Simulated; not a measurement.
# Nb2Sb4K4, PBE: a self-consistent calculation at fixed positions

Program: an electronic-structure code (development build), plane waves with its own PAW datasets. The cell is a known structure type with other elements put in, at an estimated volume. It was generated, and needn't be a real material.

## Input

Lengths are in Å, energies in eV and positions fractional. Keys for the starting density, mixing and convergence are left out.

```yaml
crystal:
  lattice:
    - [0.0, 0.0, 6.53398]
    - [7.33024, 0.0, 0.0]
    - [3.66512, 6.680966, -3.26699]
  atoms:
    - { symbol: Nb, position: [0.25, 0.0, 0.0] }
    - { symbol: Nb, position: [0.75, 0.0, 0.0] }
    - { symbol: Sb, position: [0.8965, 0.2988, 0.793] }
    - { symbol: Sb, position: [0.1035, 0.7012, 0.207] }
    - { symbol: Sb, position: [0.6035, 0.0918, 0.207] }
    - { symbol: Sb, position: [0.3965, 0.9082, 0.793] }
    - { symbol: K, position: [0.1478, 0.1972, 0.2956] }
    - { symbol: K, position: [0.8522, 0.8028, 0.7044] }
    - { symbol: K, position: [0.3522, 0.4928, 0.7044] }
    - { symbol: K, position: [0.6478, 0.5072, 0.2956] }
kpoints:
  mp_grid: { grid: [3, 3, 3], shift: [0.0, 0.0, 0.5] }
magnetization:
  spin_polarized: false
scf:
  occupations: { method: cold, width: 0.0858 }
  lower_state_search: "off"
hamiltonian:
  pseudopotentials: { kind: paw }
  xc: pbe
basis:
  ecutwfc: 420
```

## Result

- Free energy: -41194.4539 eV per cell, -4119.4454 eV per atom (its zero depends on the PAW datasets)
- Energy extrapolated to zero smearing: -41194.4427 eV per cell
- Valence electrons: 122
- k-points at the start of the run: 8
- Spin: not polarised

Electrons near each atom are the smooth valence density's integral over a sphere (radii in Å: Nb 1.40, Sb 1.40, K 1.40). The spheres may overlap, only waves up to 11 Å⁻¹ are summed, and the values aren't ionic charges.

| Atom | Electrons |
|---|---|
| Nb 1 | 11.57 |
| Nb 2 | 11.57 |
| Sb 3 | 13.42 |
| Sb 4 | 13.42 |
| Sb 5 | 13.42 |
| Sb 6 | 13.42 |
| K 7 | 7.87 |
| K 8 | 7.87 |
| K 9 | 7.87 |
| K 10 | 7.87 |

Long-wave Fourier components of the smooth valence density, as its integral over the cell times exp(-iG·r), in electrons:

| h k l | d, Å | Re | Im |
|---|---|---|---|
| 0 0 1 | 6.681 | 28.0 | 0.00 |
| 0 1 0 | 6.427 | 26.1 | 0.00 |
| 0 1 1 | 6.427 | 26.1 | 0.00 |
| 1 1 1 | 3.939 | 19.8 | 0.00 |
| 1 1 -1 | 3.939 | -19.8 | 0.00 |
| 1 -1 0 | 3.939 | -19.8 | 0.00 |
| 1 -1 -2 | 3.939 | 19.8 | 0.00 |
| 0 1 -1 | 3.806 | 24.3 | 0.00 |
| 0 1 2 | 3.806 | 24.3 | 0.00 |
| 0 2 1 | 3.665 | -24.5 | 0.00 |
| 0 0 2 | 3.341 | -36.7 | 0.00 |
| 2 0 -1 | 3.267 | 45.1 | 0.00 |
| 0 2 0 | 3.213 | 8.99 | 0.00 |
| 0 2 2 | 3.213 | 8.99 | 0.00 |

This state isn't known to be the ground state.
